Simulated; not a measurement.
# SbTh, a composed functional: a self-consistent calculation at fixed positions

Program: an electronic-structure code (development build), plane waves with its own PAW datasets. The cell is a known structure type with other elements put in, at an estimated volume. It was generated, and needn't be a real material.

## Input

Lengths are in Å, energies in eV and positions fractional. Keys for the starting density, mixing and convergence are left out.

```yaml
crystal:
  lattice:
    - [0.0, 3.203146, 3.203146]
    - [3.203146, 0.0, 3.203146]
    - [3.203146, 3.203146, 0.0]
  atoms:
    - { symbol: Sb, position: [0.0, 0.0, 0.0] }
    - { symbol: Th, position: [0.5, 0.5, 0.5] }
kpoints:
  mp_grid: { grid: [5, 5, 5], shift: [0.0, 0.0, 0.0] }
magnetization:
  spin_polarized: false
scf:
  occupations: { method: fermi_dirac, width: 0.0189 }
  lower_state_search: "off"
hamiltonian:
  pseudopotentials: { kind: paw }
  xc: { exchange: slater, correlation: pbe }
basis:
  ecutwfc: 420
```

## Result

- Free energy: -19045.7362 eV per cell, -9522.8681 eV per atom (its zero depends on the PAW datasets)
- Energy extrapolated to zero smearing: -19045.7346 eV per cell
- Valence electrons: 27
- k-points at the start of the run: 10
- Spin: not polarised

Electrons near each atom are the smooth valence density's integral over a sphere (radii in Å: Sb 1.40, Th 1.40). The spheres may overlap, only waves up to 11 Å⁻¹ are summed, and the values aren't ionic charges.

| Atom | Electrons |
|---|---|
| Sb 1 | 13.27 |
| Th 2 | 8.44 |

Long-wave Fourier components of the smooth valence density, as its integral over the cell times exp(-iG·r), in electrons:

| h k l | d, Å | Re | Im |
|---|---|---|---|
| 0 1 0 | 3.699 | 5.01 | 0.00 |
| 1 0 0 | 3.699 | 5.01 | 0.00 |
| 0 0 1 | 3.699 | 5.01 | 0.00 |
| 1 1 1 | 3.699 | 5.01 | 0.00 |
| 0 1 1 | 3.203 | 13.5 | 0.00 |
| 1 0 1 | 3.203 | 13.5 | 0.00 |
| 1 1 0 | 3.203 | 13.5 | 0.00 |
| 0 1 -1 | 2.265 | 8.52 | 0.00 |
| 1 0 -1 | 2.265 | 8.52 | 0.00 |
| 1 -1 0 | 2.265 | 8.52 | 0.00 |
| 1 2 1 | 2.265 | 8.52 | 0.00 |
| 2 1 1 | 2.265 | 8.52 | 0.00 |
| 1 1 2 | 2.265 | 8.52 | 0.00 |
| 0 1 2 | 1.932 | 4.64 | 0.00 |

This state isn't known to be the ground state.
